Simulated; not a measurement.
# Au2La2Sb2, a composed functional: a self-consistent calculation at fixed positions

Program: an electronic-structure code (development build), plane waves with its own PAW datasets. The cell is a known structure type with other elements put in, at an estimated volume. It was generated, and needn't be a real material.

## Input

Lengths are in Å, energies in eV and positions fractional. Keys for the starting density, mixing and convergence are left out.

```yaml
crystal:
  lattice:
    - [2.33794, 4.049428, 0.0]
    - [-2.33794, 4.049428, 0.0]
    - [0.0, 0.0, 7.907171]
  atoms:
    - { symbol: Au, position: [0.3333, 0.3334, 0.25] }
    - { symbol: Au, position: [0.6666, 0.6667, 0.75] }
    - { symbol: La, position: [0.0, 0.0, 0.0] }
    - { symbol: La, position: [0.0, 0.0, 0.5] }
    - { symbol: Sb, position: [0.3333, 0.3334, 0.75] }
    - { symbol: Sb, position: [0.6666, 0.6667, 0.25] }
kpoints:
  mp_grid: { grid: [3, 3, 1], shift: [0, 0, 0] }
magnetization:
  spin_polarized: false
scf:
  occupations: { method: fermi_dirac, width: 0.0546 }
hamiltonian:
  pseudopotentials: { kind: paw }
  xc:
    exchange: pbe
    correlation: pbe
    exx: { coeff: 0.404, omega: 0.162 }
basis:
  ecutwfc: 420
```

## Result

The hybrid ran on the mesh above. Its free energy and density were then corrected to a 5×5×3 mesh, by adding the change that a PBE run showed between the two meshes.

- Free energy: -51812.3346 eV per cell, -8635.3891 eV per atom (its zero depends on the PAW datasets)
- Valence electrons: 90
- k-points at the start of the run: 4
- Spin: not polarised

Electrons near each atom are the smooth valence density's integral over a sphere (radii in Å: Au 1.40, La 1.40, Sb 1.40). The spheres may overlap, only waves up to 11 Å⁻¹ are summed, and the values aren't ionic charges.

| Atom | Electrons |
|---|---|
| Au 1 | 18.03 |
| Au 2 | 18.03 |
| La 3 | 8.13 |
| La 4 | 8.13 |
| Sb 5 | 13.30 |
| Sb 6 | 13.30 |

Long-wave Fourier components of the smooth valence density, as its integral over the cell times exp(-iG·r), in electrons:

| h k l | d, Å | Re | Im |
|---|---|---|---|
| 0 1 0 | 4.049 | -13.5 | 0.01 |
| 1 0 0 | 4.049 | -13.5 | -0.01 |
| 1 1 0 | 4.049 | -13.5 | 0.00 |
| 0 0 2 | 3.954 | -38.4 | 0.00 |
| 0 1 1 | 3.604 | -5.71 | 0.00 |
| 0 1 -1 | 3.604 | 5.71 | 0.00 |
| 1 0 1 | 3.604 | -5.71 | 0.00 |
| 1 0 -1 | 3.604 | 5.71 | 0.00 |
| 1 1 1 | 3.604 | 5.71 | 0.00 |
| 1 1 -1 | 3.604 | -5.71 | 0.00 |
| 0 1 2 | 2.829 | 26.4 | -0.01 |
| 0 1 -2 | 2.829 | 26.4 | -0.01 |
| 1 0 2 | 2.829 | 26.4 | 0.01 |
| 1 0 -2 | 2.829 | 26.4 | 0.01 |

This state isn't known to be the ground state.
